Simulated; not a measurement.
# Ni4B4Y3C3, r2SCAN: a self-consistent calculation at fixed positions

Program: an electronic-structure code (development build), plane waves with its own PAW datasets. The cell is disordered. It was generated, and needn't be a real material.

## Input

Lengths are in Å, energies in eV and positions fractional. Keys for the starting density, mixing and convergence are left out.

```yaml
crystal:
  lattice:
    - [6.310436, -0.654388, -0.784339]
    - [0.06038, 5.367976, -0.235196]
    - [0.114018, -0.871532, 4.90637]
  atoms:
    - { symbol: Ni, position: [0.25858, 0.30085, 0.35419] }
    - { symbol: Ni, position: [0.767596, 0.167239, 0.70304] }
    - { symbol: Ni, position: [0.489069, 0.85278, 0.230966] }
    - { symbol: Ni, position: [0.108828, 0.982715, 0.61274] }
    - { symbol: B, position: [0.74626, 0.630851, 0.115731] }
    - { symbol: B, position: [0.975679, 0.706188, 0.902286] }
    - { symbol: B, position: [0.569082, 0.369341, 0.155195] }
    - { symbol: B, position: [0.428299, 0.081994, 0.670016] }
    - { symbol: "Y", position: [0.868846, 0.082077, 0.19138] }
    - { symbol: C, position: [0.943506, 0.43735, 0.574351] }
    - { symbol: C, position: [0.550147, 0.219469, 0.426456] }
    - { symbol: C, position: [0.361702, 0.083574, 0.024035] }
    - { symbol: "Y", position: [0.261547, 0.455504, 0.889735] }
    - { symbol: "Y", position: [0.639168, 0.663123, 0.642225] }
kpoints:
  mp_grid: { grid: [3, 4, 4], shift: [0.0, 0.0, 0.0] }
magnetization:
  spin_polarized: false
scf:
  occupations: { method: fermi_dirac }
  lower_state_search: "off"
hamiltonian:
  pseudopotentials: { kind: paw }
  xc: r2scan
basis:
  ecutwfc: 500
```

## Result

- Free energy: -36333.3991 eV per cell, -2595.2428 eV per atom (its zero depends on the PAW datasets)
- Energy extrapolated to zero smearing: -36333.2925 eV per cell
- Valence electrons: 129
- k-points at the start of the run: 26
- Spin: not polarised

Electrons near each atom are the smooth valence density's integral over a sphere (radii in Å: Ni 1.38, B 1.15, Y 1.40, C 1.06). The spheres may overlap, only waves up to 11 Å⁻¹ are summed, and the values aren't ionic charges.

| Atom | Electrons |
|---|---|
| Ni 1 | 18.20 |
| Ni 2 | 18.24 |
| Ni 3 | 18.21 |
| Ni 4 | 17.69 |
| B 5 | 2.90 |
| B 6 | 2.82 |
| B 7 | 3.10 |
| B 8 | 3.03 |
| Y 9 | 9.36 |
| C 10 | 3.64 |
| C 11 | 4.06 |
| C 12 | 3.75 |
| Y 13 | 9.42 |
| Y 14 | 9.33 |

Long-wave Fourier components of the smooth valence density, as its integral over the cell times exp(-iG·r), in electrons:

| h k l | d, Å | Re | Im |
|---|---|---|---|
| 1 0 0 | 6.336 | -7.35 | -4.73 |
| 0 1 0 | 5.215 | 22.5 | -19.1 |
| 0 0 1 | 4.840 | -19.6 | 0.38 |
| 1 -1 0 | 4.254 | 10.4 | 16.5 |
| 1 0 -1 | 4.050 | 6.97 | -17.1 |
| 0 1 -1 | 4.031 | -13.0 | 10.6 |
| 1 1 0 | 3.832 | 0.28 | -5.94 |
| 1 0 1 | 3.670 | -21.2 | 24.2 |
| 1 1 -1 | 3.405 | 0.93 | -20.6 |
| 1 -1 1 | 3.397 | 1.27 | 3.01 |
| 0 1 1 | 3.205 | -3.24 | 11.8 |
| 2 0 0 | 3.168 | -12.9 | -3.44 |
| 1 -1 -1 | 3.026 | -22.1 | 10.7 |
| 2 -1 0 | 2.845 | 1.69 | -35.4 |

This state isn't known to be the ground state.
